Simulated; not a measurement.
# CaAl2Ge2, RPBE: a self-consistent calculation at fixed positions

Program: an electronic-structure code (development build), plane waves with its own PAW datasets. The cell matches entry 8101147 of the Crystallography Open Database, at 1.023 times its volume per atom.

## Input

Lengths are in Å, energies in eV and positions fractional. Keys for the starting density, mixing and convergence are left out.

```yaml
crystal:
  lattice:
    - [4.2073949, 0.0, 0.0]
    - [-2.10369745, 3.64371542, 0.0]
    - [0.0, 0.0, 7.23082712]
  atoms:
    - { symbol: Ca, position: [0.0, 0.0, 0.0] }
    - { symbol: Al, position: [0.3333, 0.6667, 0.6293] }
    - { symbol: Al, position: [0.6667, 0.3333, 0.3707] }
    - { symbol: Ge, position: [0.3333, 0.6667, 0.26217] }
    - { symbol: Ge, position: [0.6667, 0.3333, 0.73783] }
kpoints:
  mp_grid: { grid: [5, 5, 3], shift: [0.0, 0.0, 0.5] }
magnetization:
  spin_polarized: false
scf:
  occupations: { method: fermi_dirac }
  lower_state_search: "off"
hamiltonian:
  pseudopotentials: { kind: paw }
  xc: rpbe
basis:
  ecutwfc: 420
```

## Result

- Free energy: -11505.3211 eV per cell, -2301.0642 eV per atom (its zero depends on the PAW datasets)
- Energy extrapolated to zero smearing: -11505.3061 eV per cell
- Valence electrons: 44
- k-points at the start of the run: 24
- Spin: not polarised

Electrons near each atom are the smooth valence density's integral over a sphere (radii in Å: Ca 1.40, Al 1.40, Ge 1.40). The spheres may overlap, only waves up to 11 Å⁻¹ are summed, and the values aren't ionic charges.

| Atom | Electrons |
|---|---|
| Ca 1 | 8.46 |
| Al 2 | 2.08 |
| Al 3 | 2.08 |
| Ge 4 | 13.19 |
| Ge 5 | 13.19 |

Long-wave Fourier components of the smooth valence density, as its integral over the cell times exp(-iG·r), in electrons:

| h k l | d, Å | Re | Im |
|---|---|---|---|
| 0 0 1 | 7.231 | 3.65 | 0.00 |
| 0 1 0 | 3.644 | -5.27 | 0.00 |
| 1 0 0 | 3.644 | -5.27 | 0.00 |
| 1 -1 0 | 3.644 | -5.28 | 0.00 |
| 0 0 2 | 3.615 | -14.9 | 0.00 |
| 0 1 1 | 3.254 | 24.0 | 0.00 |
| 0 1 -1 | 3.254 | -9.59 | 0.00 |
| 1 0 1 | 3.254 | -9.59 | 0.00 |
| 1 0 -1 | 3.254 | 24.0 | 0.00 |
| 1 -1 1 | 3.254 | 23.9 | 0.00 |
| 1 -1 -1 | 3.254 | -9.58 | 0.00 |
| 0 1 2 | 2.566 | 11.5 | 0.00 |
| 0 1 -2 | 2.566 | 15.6 | 0.00 |
| 1 0 2 | 2.566 | 15.6 | 0.00 |

This state isn't known to be the ground state.
